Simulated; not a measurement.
# Ca2Sn2Si2O9, r2SCAN: a self-consistent calculation at fixed positions

Program: an electronic-structure code (development build), plane waves with its own PAW datasets. The cell is a crystal's, with a point defect. It was generated, and needn't be a real material.

## Input

Lengths are in Å, energies in eV and positions fractional. Keys for the starting density, mixing and convergence are left out.

```yaml
crystal:
  lattice:
    - [-7.432265, 0.156496, 0.003086]
    - [-1.277041, -4.63634, 3.110286]
    - [-1.471237, 4.565067, 2.923008]
  atoms:
    - { symbol: Ca, position: [0.774524, 0.813932, 0.178051] }
    - { symbol: Ca, position: [0.221337, 0.150354, 0.812824] }
    - { symbol: Sn, position: [0.492695, 0.507131, 0.524322] }
    - { symbol: Sn, position: [0.993268, 0.518837, 0.517087] }
    - { symbol: Si, position: [0.243253, 0.784721, 0.185424] }
    - { symbol: Si, position: [0.758689, 0.181722, 0.80504] }
    - { symbol: O, position: [0.245599, 0.415358, 0.569126] }
    - { symbol: O, position: [0.755487, 0.613826, 0.431463] }
    - { symbol: O, position: [0.090987, 0.090869, 0.197045] }
    - { symbol: O, position: [0.421165, 0.770295, 0.893759] }
    - { symbol: O, position: [0.906308, 0.914034, 0.77585] }
    - { symbol: O, position: [0.596802, 0.223584, 0.083488] }
    - { symbol: O, position: [0.645479, 0.148279, 0.571429] }
    - { symbol: O, position: [0.327528, 0.828566, 0.397725] }
    - { symbol: O, position: [0.118058, 0.587458, 0.15703] }
kpoints:
  mp_grid: { grid: [3, 4, 4], shift: [0.5, 0.0, 0.0] }
magnetization:
  spin_polarized: false
scf:
  occupations: { method: fermi_dirac, width: 0.082 }
hamiltonian:
  pseudopotentials: { kind: paw }
  xc: r2scan
total_charge: 2
basis:
  ecutwfc: 500
```

## Result

- Free energy: -22140.3507 eV per cell, -1476.0234 eV per atom (its zero depends on the PAW datasets)
- Energy extrapolated to zero smearing: -22140.3152 eV per cell
- Valence electrons: 108
- k-points at the start of the run: 26
- Spin: not polarised

Electrons near each atom are the smooth valence density's integral over a sphere (radii in Å: Ca 1.40, Sn 1.40, Si 1.40, O 0.95). The spheres may overlap, only waves up to 11 Å⁻¹ are summed, and the values aren't ionic charges.

| Atom | Electrons |
|---|---|
| Ca 1 | 8.53 |
| Ca 2 | 8.45 |
| Sn 3 | 12.25 |
| Sn 4 | 12.37 |
| Si 5 | 6.86 |
| Si 6 | 5.70 |
| O 7 | 5.73 |
| O 8 | 5.72 |
| O 9 | 5.60 |
| O 10 | 5.74 |
| O 11 | 5.81 |
| O 12 | 5.73 |
| O 13 | 5.71 |
| O 14 | 5.94 |
| O 15 | 5.86 |

Long-wave Fourier components of the smooth valence density, as its integral over the cell times exp(-iG·r), in electrons:

| h k l | d, Å | Re | Im |
|---|---|---|---|
| 1 0 0 | 6.755 | 1.27 | -3.96 |
| 0 1 0 | 5.140 | -9.42 | 6.89 |
| 1 0 1 | 4.965 | 6.28 | -5.87 |
| 0 0 1 | 4.947 | -18.2 | -1.79 |
| 1 1 0 | 4.931 | -2.15 | 6.32 |
| 0 1 -1 | 4.595 | 15.0 | -3.75 |
| 1 -1 1 | 3.901 | -2.40 | 6.06 |
| 1 1 -1 | 3.704 | 3.59 | -1.87 |
| 1 -1 0 | 3.571 | 3.80 | 0.56 |
| 2 0 1 | 3.448 | -15.4 | -1.11 |
| 1 0 -1 | 3.430 | -1.55 | 2.40 |
| 2 0 0 | 3.377 | -1.79 | -4.61 |
| 2 1 0 | 3.366 | -36.1 | 0.82 |
| 1 1 1 | 3.312 | 1.33 | 1.56 |

This state isn't known to be the ground state.
